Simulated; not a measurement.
# N8, HSE06: a self-consistent calculation at fixed positions

Program: an electronic-structure code (development build), plane waves with its own PAW datasets. The cell is strained, with displaced atoms. It was generated, and needn't be a real material.

## Input

Lengths are in Å, energies in eV and positions fractional. Keys for the starting density, mixing and convergence are left out.

```yaml
crystal:
  lattice:
    - [5.73930447, -0.03740589, 0.0134877]
    - [-0.03740589, 5.73732752, 0.0152126]
    - [0.0134877, 0.0152126, 5.77283425]
  atoms:
    - { symbol: "N", position: [0.04840325, 0.05523438, 0.05254153] }
    - { symbol: "N", position: [0.45101025, 0.94829528, 0.55220515] }
    - { symbol: "N", position: [0.5520222, 0.44646509, 0.94543072] }
    - { symbol: "N", position: [0.94179477, 0.5484363, 0.44224763] }
    - { symbol: "N", position: [0.94716111, 0.9451933, 0.94023325] }
    - { symbol: "N", position: [0.55675219, 0.05290427, 0.44508666] }
    - { symbol: "N", position: [0.44264616, 0.55447103, 0.04891711] }
    - { symbol: "N", position: [0.05168986, 0.45030497, 0.5492922] }
kpoints:
  mp_grid: { grid: [2, 2, 2], shift: [0, 0, 0] }
magnetization:
  spin_polarized: false
scf:
  occupations: { method: fermi_dirac, width: 0.0181 }
hamiltonian:
  pseudopotentials: { kind: paw }
  xc: hse06
basis:
  ecutwfc: 420
```

## Result

The hybrid ran on the mesh above. Its free energy and density were then corrected to a 3×3×3 mesh, by adding the change that a PBE run showed between the two meshes.

- Free energy: -3070.4752 eV per cell, -383.8094 eV per atom (its zero depends on the PAW datasets)
- Valence electrons: 40
- k-points at the start of the run: 8
- Spin: not polarised

Electrons near each atom are the smooth valence density's integral over a sphere (radii in Å: N 1.02). The spheres may overlap, only waves up to 11 Å⁻¹ are summed, and the values aren't ionic charges.

| Atom | Electrons |
|---|---|
| N 1 | 5.63 |
| N 2 | 5.75 |
| N 3 | 5.65 |
| N 4 | 5.73 |
| N 5 | 5.63 |
| N 6 | 5.75 |
| N 7 | 5.65 |
| N 8 | 5.73 |

Long-wave Fourier components of the smooth valence density, as its integral over the cell times exp(-iG·r), in electrons:

| h k l | d, Å | Re | Im |
|---|---|---|---|
| 0 0 1 | 5.773 | -0.03 | 0.04 |
| 1 0 0 | 5.739 | 0.04 | 0.35 |
| 0 1 0 | 5.737 | -0.08 | -0.05 |
| 1 -1 0 | 4.084 | -0.17 | 0.30 |
| 0 1 1 | 4.080 | -0.19 | 0.24 |
| 1 0 1 | 4.080 | 0.08 | -0.46 |
| 1 0 -1 | 4.060 | -0.02 | -0.21 |
| 0 1 -1 | 4.058 | 0.10 | -0.09 |
| 1 1 0 | 4.031 | -0.02 | 0.16 |
| 1 -1 -1 | 3.335 | 23.4 | -0.30 |
| 1 -1 1 | 3.333 | 23.5 | 0.58 |
| 1 1 1 | 3.316 | 23.3 | 0.54 |
| 1 1 -1 | 3.294 | 23.5 | -0.24 |
| 0 0 2 | 2.886 | 19.3 | 0.73 |

This state isn't known to be the ground state.
